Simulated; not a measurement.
# MnSe2, PBE with spin-orbit coupling: a self-consistent calculation at fixed positions

Program: an electronic-structure code (development build), plane waves with its own PAW datasets. The cell is a known structure type with other elements put in, at an estimated volume. It was generated, and needn't be a real material.

## Input

Lengths are in Å, energies in eV and positions fractional. Keys for the starting density, mixing and convergence are left out.

```yaml
crystal:
  lattice:
    - [3.54518822, 0.0, 0.0]
    - [-1.77259361, 3.0702257, 0.0]
    - [0.0, 0.0, 6.01568199]
  atoms:
    - { symbol: Mn, position: [0.0, 0.0, 0.0], spin: 4.5, spin_axis: [0.0, 0.0, 1.0] }
    - { symbol: Se, position: [0.3333, 0.6667, 0.25] }
    - { symbol: Se, position: [0.6667, 0.3333, 0.75] }
kpoints:
  mp_grid: { grid: [6, 6, 3], shift: [0.0, 0.0, 0.5] }
magnetization:
  noncollinear: true
  spin_orbit: true
scf:
  occupations: { method: gaussian, width: 0.0252 }
hamiltonian:
  pseudopotentials: { kind: paw_fr }
  xc: pbe
basis:
  ecutwfc: 420
```

## Result

- Free energy: -14838.7935 eV per cell, -4946.2645 eV per atom (its zero depends on the PAW datasets)
- Energy extrapolated to zero smearing: -14838.7934 eV per cell
- Valence electrons: 47
- k-points at the start of the run: 34
- Spin: spinor wavefunctions
- Total spin moment of the cell: about (0.0, 0.0, 3.0) μB

Electrons near each atom are the smooth valence density's integral over a sphere (radii in Å: Mn 1.40, Se 1.40). The spheres may overlap, only waves up to 11 Å⁻¹ are summed, and the values aren't ionic charges. The spin moments are the program's own, under a smooth weight round each atom that overlaps its neighbours', so an atom can show some of a neighbour's spin and they needn't add up to the total.

| Atom | Electrons | Spin moment (x, y, z), μB |
|---|---|---|
| Mn 1 | 14.38 | 0.00, 0.00, 2.98 |
| Se 2 | 14.95 | 0.00, 0.00, -0.06 |
| Se 3 | 14.95 | 0.00, 0.00, -0.06 |

Long-wave Fourier components of the smooth valence density, as the integral over the cell of the density times exp(-iG·r), in electrons:

| h k l | d, Å | Re | Im |
|---|---|---|---|
| 0 0 1 | 6.016 | 13.4 | 0.00 |
| 0 1 0 | 3.070 | -0.55 | 0.00 |
| 1 0 0 | 3.070 | -0.55 | 0.00 |
| 1 -1 0 | 3.070 | -0.57 | 0.00 |
| 0 0 2 | 3.008 | -11.4 | 0.00 |
| 1 0 1 | 2.735 | -7.96 | 0.00 |
| 1 0 -1 | 2.735 | 27.3 | 0.00 |
| 0 1 1 | 2.735 | 27.3 | 0.00 |
| 0 1 -1 | 2.735 | -7.96 | 0.00 |
| 1 -1 1 | 2.735 | 27.3 | 0.00 |
| 1 -1 -1 | 2.735 | -7.96 | 0.00 |
| 0 1 2 | 2.149 | 16.3 | 0.00 |
| 0 1 -2 | 2.149 | 16.3 | 0.00 |
| 1 0 2 | 2.149 | 16.3 | 0.00 |

This state isn't known to be the ground state.
